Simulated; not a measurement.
# Se2Mn3, r2SCAN: a self-consistent calculation at fixed positions

Program: an electronic-structure code (development build), plane waves with its own PAW datasets. The system is an isolated atom, molecule or cluster in a periodic box.

## Input

Lengths are in Å, energies in eV and positions fractional. Keys for the starting density, mixing and convergence are left out.

```yaml
crystal:
  lattice:
    - [12.513536, 0.0, 0.0]
    - [0.0, 10.717954, 0.0]
    - [0.0, 0.0, 12.323002]
  atoms:
    - { symbol: Se, position: [0.405452505, 0.614800185, 0.503776222] }
    - { symbol: Mn, position: [0.329927017, 0.5308621, 0.335028239], spin: 4.5 }
    - { symbol: Mn, position: [0.611395085, 0.604850041, 0.493872028], spin: 4.5 }
    - { symbol: Mn, position: [0.343593944, 0.481336771, 0.664971761], spin: 4.5 }
    - { symbol: Se, position: [0.670072983, 0.385199815, 0.461894908] }
kpoints:
  mp_grid: { grid: [1, 1, 1], shift: [0.0, 0.0, 0.0] }
magnetization:
  spin_polarized: true
scf:
  occupations: { method: fermi_dirac }
hamiltonian:
  pseudopotentials: { kind: paw }
  xc: r2scan
total_charge: 1
basis:
  ecutwfc: 500
```

## Result

- Free energy: -22658.9570 eV per cell, -4531.7914 eV per atom (its zero depends on the PAW datasets)
- Energy extrapolated to zero smearing: -22658.9255 eV per cell
- Valence electrons: 76
- k-points at the start of the run: 1
- Spin: collinear
- Total spin moment of the cell: about 16.0 μB

Electrons near each atom are the smooth valence density's integral over a sphere (radii in Å: Se 1.40, Mn 1.40). The spheres may overlap, only waves up to 11 Å⁻¹ are summed, and the values aren't ionic charges. The spin moments are the program's own, from other spheres that don't overlap.

| Atom | Electrons | Spin moment, μB |
|---|---|---|
| Se 1 | 15.12 | 0.08 |
| Mn 2 | 13.60 | 4.65 |
| Mn 3 | 13.69 | 4.37 |
| Mn 4 | 13.54 | 4.79 |
| Se 5 | 14.72 | -0.45 |

Long-wave Fourier components of the smooth valence density, as its integral over the cell times exp(-iG·r), in electrons:

| h k l | d, Å | Re | Im |
|---|---|---|---|
| 1 0 0 | 12.514 | -46.3 | -10.2 |
| 0 0 1 | 12.323 | -59.6 | -3.91 |
| 0 1 0 | 10.718 | -62.4 | 9.57 |
| 1 0 1 | 8.780 | 41.0 | -0.23 |
| 1 0 -1 | 8.780 | 34.7 | -2.22 |
| 1 1 0 | 8.140 | 47.5 | 2.26 |
| 1 -1 0 | 8.140 | 27.3 | 22.8 |
| 0 1 1 | 8.087 | 48.6 | -6.46 |
| 0 1 -1 | 8.087 | 45.8 | -12.0 |
| 1 1 1 | 6.792 | -41.8 | 3.36 |
| 1 1 -1 | 6.792 | -35.7 | 13.8 |
| 1 -1 1 | 6.792 | -22.1 | -7.16 |
| 1 -1 -1 | 6.792 | -18.9 | -15.7 |
| 2 0 0 | 6.257 | -12.2 | 11.7 |

A later search on this cell and these settings reached a state 22 meV per atom lower, so the state above isn't the ground state.
